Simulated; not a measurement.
# Mo2C2, a composed functional: a self-consistent calculation at fixed positions

Program: an electronic-structure code (development build), plane waves with its own PAW datasets. The cell is a known structure type with other elements put in, at an estimated volume. It was generated, and needn't be a real material.

## Input

Lengths are in Å, energies in eV and positions fractional. Keys for the starting density, mixing and convergence are left out.

```yaml
crystal:
  lattice:
    - [3.36888151, 0.0, 0.0]
    - [0.0, 3.36888151, 0.0]
    - [0.0, 0.0, 4.2632998]
  atoms:
    - { symbol: Mo, position: [0.0, 0.5, 0.2355], spin: 2.0 }
    - { symbol: Mo, position: [0.5, 0.0, 0.7645], spin: 2.0 }
    - { symbol: C, position: [0.0, 0.0, 0.0], spin: 0.0 }
    - { symbol: C, position: [0.5, 0.5, 0.0], spin: 0.0 }
kpoints:
  mp_grid: { grid: [3, 3, 3], shift: [0, 0, 0] }
magnetization:
  spin_polarized: true
scf:
  occupations: { method: fermi_dirac, width: 0.047 }
hamiltonian:
  pseudopotentials: { kind: paw }
  xc:
    exchange: pbe
    correlation: pbe
    exx: [{ coeff: 0.22, omega: 0.712 }, { coeff: 0.058 }]
basis:
  ecutwfc: 420
```

## Result

The hybrid ran on the mesh above. Its free energy and density were then corrected to a 5×5×4 mesh, by adding the change that a PBE run showed between the two meshes.

- Free energy: -10412.0363 eV per cell, -2603.0091 eV per atom (its zero depends on the PAW datasets)
- Valence electrons: 36
- k-points at the start of the run: 6
- Spin: collinear
- Total spin moment of the cell: about 0.1 μB

Electrons near each atom are the smooth valence density's integral over a sphere (radii in Å: Mo 1.40, C 1.06). The spheres may overlap, only waves up to 11 Å⁻¹ are summed, and the values aren't ionic charges. The spin moments are the program's own, from other spheres that don't overlap.

| Atom | Electrons | Spin moment, μB |
|---|---|---|
| Mo 1 | 13.42 | 0.01 |
| Mo 2 | 13.42 | 0.01 |
| C 3 | 4.37 | 0.03 |
| C 4 | 4.37 | 0.03 |

Long-wave Fourier components of the smooth valence density, as the integral over the cell of the density times exp(-iG·r), in electrons:

| h k l | d, Å | Re | Im |
|---|---|---|---|
| 0 0 1 | 4.263 | 8.09 | 0.00 |
| 0 1 1 | 2.643 | 0.00 | 13.2 |
| 0 1 -1 | 2.643 | 0.00 | -13.2 |
| 1 0 1 | 2.643 | 0.00 | -13.2 |
| 1 0 -1 | 2.643 | 0.00 | 13.2 |
| 1 1 0 | 2.382 | -7.97 | 0.00 |
| 1 -1 0 | 2.382 | -7.97 | 0.00 |
| 0 0 2 | 2.132 | -6.69 | 0.00 |
| 1 1 1 | 2.079 | 1.87 | 0.00 |
| 1 1 -1 | 2.079 | 1.87 | 0.00 |
| 1 -1 1 | 2.079 | 1.87 | 0.00 |
| 1 -1 -1 | 2.079 | 1.87 | 0.00 |
| 0 1 2 | 1.801 | 0.00 | 1.41 |
| 0 1 -2 | 1.801 | 0.00 | -1.41 |

This state isn't known to be the ground state. The atoms' spin moments are those before the correction to the finer mesh.
